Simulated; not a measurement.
# Pd2Eu, PBE: a self-consistent calculation at fixed positions

Program: an electronic-structure code (development build), plane waves with its own PAW datasets. The cell is strained, with displaced atoms. It was generated, and needn't be a real material.

## Input

Lengths are in Å, energies in eV and positions fractional. Keys for the starting density, mixing and convergence are left out.

```yaml
crystal:
  lattice:
    - [0.034464, 4.158276, -0.016751]
    - [4.261124, 0.034464, -0.021009]
    - [2.17227, 2.115885, -4.958891]
  atoms:
    - { symbol: Pd, position: [0.716299, 0.210257, 0.519344], spin: 1, spin_axis: [1.0, 0.0, 0.0] }
    - { symbol: Pd, position: [0.262792, 0.723283, 0.525218], spin: 1, spin_axis: [1.0, 0.0, 0.0] }
    - { symbol: Eu, position: [0.987515, 0.960212, 0.030349], spin: 7, spin_axis: [1.0, 0.0, 0.0] }
kpoints:
  mp_grid: { grid: [5, 5, 4], shift: [0.5, 0.0, 0.5] }
magnetization:
  noncollinear: true
  spin_orbit: false
  spin_spiral: { q: [0.125, 0.0, 0.0] }
scf:
  occupations: { method: fermi_dirac }
hamiltonian:
  pseudopotentials: { kind: paw }
  xc: pbe
basis:
  ecutwfc: 420
```

## Result

- Free energy: -22712.8537 eV per cell, -7570.9512 eV per atom (its zero depends on the PAW datasets)
- Energy extrapolated to zero smearing: -22712.7824 eV per cell
- Valence electrons: 53
- k-points at the start of the run: 50
- Spin: spinor wavefunctions

Electrons near each atom are the smooth valence density's integral over a sphere (radii in Å: Pd 1.40, Eu 1.40). The spheres may overlap, only waves up to 11 Å⁻¹ are summed, and the values aren't ionic charges. The spin moments are the program's own, under a smooth weight round each atom that overlaps its neighbours', so an atom can show some of a neighbour's spin and they needn't add up to the total. Each is in the spiral's frame at its atom.

| Atom | Electrons | Spin moment (x, y, z), μB |
|---|---|---|
| Pd 1 | 17.08 | -0.03, 0.00, 0.00 |
| Pd 2 | 17.08 | -0.03, 0.00, 0.00 |
| Eu 3 | 14.70 | 6.38, 0.00, 0.00 |

Long-wave Fourier components of the smooth valence density, as its integral over the cell times exp(-iG·r), in electrons:

| h k l | d, Å | Re | Im |
|---|---|---|---|
| 0 0 1 | 4.940 | -17.3 | 1.75 |
| 0 1 1 | 3.926 | 10.1 | 0.58 |
| 0 1 0 | 3.898 | 12.5 | 3.13 |
| 1 0 1 | 3.843 | 16.0 | -1.63 |
| 1 0 0 | 3.821 | 7.55 | 0.65 |
| 1 1 1 | 3.000 | -12.9 | -1.71 |
| 1 -1 0 | 2.952 | -13.1 | 1.61 |
| 0 1 2 | 2.618 | 10.1 | -1.23 |
| 0 1 -1 | 2.593 | 7.21 | 3.44 |
| 1 0 2 | 2.591 | 4.44 | -1.73 |
| 1 1 2 | 2.579 | 28.3 | -0.55 |
| 1 0 -1 | 2.572 | 10.6 | 2.75 |
| 1 1 0 | 2.550 | 26.9 | 8.03 |
| 1 -1 -1 | 2.535 | 28.2 | 0.09 |

This state isn't known to be the ground state.
